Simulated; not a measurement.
# Li2Mn2V2O8Br, a composed functional: a self-consistent calculation at fixed positions

Program: an electronic-structure code (development build), plane waves with its own PAW datasets. The cell is a crystal's, with a point defect. It was generated, and needn't be a real material.

## Input

Lengths are in Å, energies in eV and positions fractional. Keys for the starting density, mixing and convergence are left out.

```yaml
crystal:
  lattice:
    - [3.160265, 4.754832, 0.011789]
    - [3.114739, -4.724813, -0.030145]
    - [0.020263, -0.030522, -6.869935]
  atoms:
    - { symbol: Li, position: [0.657739, 0.331365, 0.754346] }
    - { symbol: Li, position: [0.34278, 0.666596, 0.248089] }
    - { symbol: Mn, position: [0.999593, 0.001198, 0.000422] }
    - { symbol: Mn, position: [0.001267, 0.995694, 0.504215] }
    - { symbol: V, position: [0.356555, 0.644581, 0.746701] }
    - { symbol: V, position: [0.637568, 0.35011, 0.250344] }
    - { symbol: O, position: [0.7288, 0.759233, 0.74965] }
    - { symbol: O, position: [0.289544, 0.244766, 0.253235] }
    - { symbol: O, position: [0.770705, 0.72016, 0.24115] }
    - { symbol: O, position: [0.237264, 0.280704, 0.748287] }
    - { symbol: O, position: [0.236511, 0.749531, 0.968457] }
    - { symbol: O, position: [0.752497, 0.247471, 0.464325] }
    - { symbol: O, position: [0.742853, 0.238206, 0.027303] }
    - { symbol: O, position: [0.23475, 0.753519, 0.534777] }
    - { symbol: Br, position: [0.97277, 0.585373, 0.489836] }
kpoints:
  mp_grid: { grid: [4, 4, 3], shift: [0.0, 0.0, 0.0] }
magnetization:
  spin_polarized: false
scf:
  occupations: { method: fermi_dirac }
  lower_state_search: "off"
hamiltonian:
  pseudopotentials: { kind: paw }
  xc: { exchange: r2scan, correlation: pbesol }
basis:
  ecutwfc: 500
```

## Result

- Free energy: -21416.8058 eV per cell, -1427.7871 eV per atom (its zero depends on the PAW datasets)
- Energy extrapolated to zero smearing: -21416.6267 eV per cell
- Valence electrons: 117
- k-points at the start of the run: 26
- Spin: not polarised

Electrons near each atom are the smooth valence density's integral over a sphere (radii in Å: Li 1.40, Mn 1.40, V 1.40, O 0.95, Br 1.40). The spheres may overlap, only waves up to 11 Å⁻¹ are summed, and the values aren't ionic charges.

| Atom | Electrons |
|---|---|
| Li 1 | 2.81 |
| Li 2 | 2.71 |
| Mn 3 | 13.71 |
| Mn 4 | 14.08 |
| V 5 | 13.00 |
| V 6 | 13.36 |
| O 7 | 5.60 |
| O 8 | 5.63 |
| O 9 | 5.64 |
| O 10 | 5.61 |
| O 11 | 5.59 |
| O 12 | 5.83 |
| O 13 | 5.60 |
| O 14 | 6.23 |
| Br 15 | 8.59 |

Long-wave Fourier components of the smooth valence density, as its integral over the cell times exp(-iG·r), in electrons:

| h k l | d, Å | Re | Im |
|---|---|---|---|
| 0 0 1 | 6.870 | -5.40 | 0.09 |
| 1 0 0 | 5.256 | 14.6 | 0.84 |
| 0 1 0 | 5.209 | 5.30 | 2.55 |
| 1 -1 0 | 4.739 | 14.0 | -4.85 |
| 1 0 1 | 4.174 | 11.6 | 0.79 |
| 1 0 -1 | 4.174 | -20.4 | -0.90 |
| 0 1 1 | 4.171 | -12.4 | -1.92 |
| 0 1 -1 | 4.131 | 19.9 | -2.53 |
| 1 -1 -1 | 3.917 | 22.8 | 2.50 |
| 1 -1 1 | 3.885 | -17.3 | 3.53 |
| 0 0 2 | 3.435 | 2.18 | -0.64 |
| 1 1 0 | 3.137 | 38.6 | 4.07 |
| 0 1 2 | 2.881 | 32.7 | 0.89 |
| 1 0 2 | 2.875 | 35.5 | 0.47 |

This state isn't known to be the ground state.
